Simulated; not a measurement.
# Os2Ga4, PBE with spin-orbit coupling: a self-consistent calculation at fixed positions

Program: an electronic-structure code (development build), plane waves with its own PAW datasets. The cell matches entry 1522721 of the Crystallography Open Database, at 1.006 times its volume per atom.

## Input

Lengths are in Å, energies in eV and positions fractional. Keys for the starting density, mixing and convergence are left out.

```yaml
crystal:
  lattice:
    - [0.0, 4.749646, 0.0]
    - [0.0, -2.374823, 4.382401]
    - [4.129387, 2.374823, 0.0]
  atoms:
    - { symbol: Os, position: [0.0, 0.0, 0.0] }
    - { symbol: Os, position: [0.25, 0.5, 0.5] }
    - { symbol: Ga, position: [0.67, 0.0, 0.66] }
    - { symbol: Ga, position: [0.33, 0.0, 0.34] }
    - { symbol: Ga, position: [0.58, 0.5, 0.84] }
    - { symbol: Ga, position: [0.92, 0.5, 0.16] }
kpoints:
  mp_grid: { grid: [5, 4, 4], shift: [0.5, 0.5, 0.5] }
magnetization:
  noncollinear: true
  spin_orbit: true
scf:
  occupations: { method: fermi_dirac, width: 0.0946 }
hamiltonian:
  pseudopotentials: { kind: paw_fr }
  xc: pbe
basis:
  ecutwfc: 420
```

## Result

- Free energy: -37960.7816 eV per cell, -6326.7969 eV per atom (its zero depends on the PAW datasets)
- Energy extrapolated to zero smearing: -37960.7803 eV per cell
- Valence electrons: 84
- k-points at the start of the run: 40
- Spin: spinor wavefunctions, with every site's spin moment under 0.01 μB

Electrons near each atom are the smooth valence density's integral over a sphere (radii in Å: Os 1.40, Ga 1.40). The spheres may overlap, only waves up to 11 Å⁻¹ are summed, and the values aren't ionic charges.

| Atom | Electrons |
|---|---|
| Os 1 | 14.94 |
| Os 2 | 14.94 |
| Ga 3 | 12.50 |
| Ga 4 | 12.50 |
| Ga 5 | 12.50 |
| Ga 6 | 12.50 |

Long-wave Fourier components of the smooth valence density, as its integral over the cell times exp(-iG·r), in electrons:

| h k l | d, Å | Re | Im |
|---|---|---|---|
| 1 0 0 | 3.727 | 1.27 | -1.27 |
| 1 0 1 | 3.727 | 1.27 | 1.27 |
| 1 -1 0 | 3.727 | 1.27 | 1.27 |
| 1 -1 1 | 3.727 | 1.27 | -1.27 |
| 0 1 1 | 3.005 | -1.21 | 0.00 |
| 0 1 -1 | 3.005 | -1.21 | 0.00 |
| 1 1 0 | 2.383 | -0.77 | -0.77 |
| 1 1 1 | 2.383 | -0.77 | 0.77 |
| 1 -2 0 | 2.383 | -0.77 | 0.77 |
| 1 -2 1 | 2.383 | -0.77 | -0.77 |
| 1 0 2 | 2.298 | 21.8 | -21.8 |
| 1 0 -1 | 2.298 | 21.8 | 21.8 |
| 1 -1 2 | 2.298 | 21.8 | 21.8 |
| 1 -1 -1 | 2.298 | 21.8 | -21.8 |

This state isn't known to be the ground state.
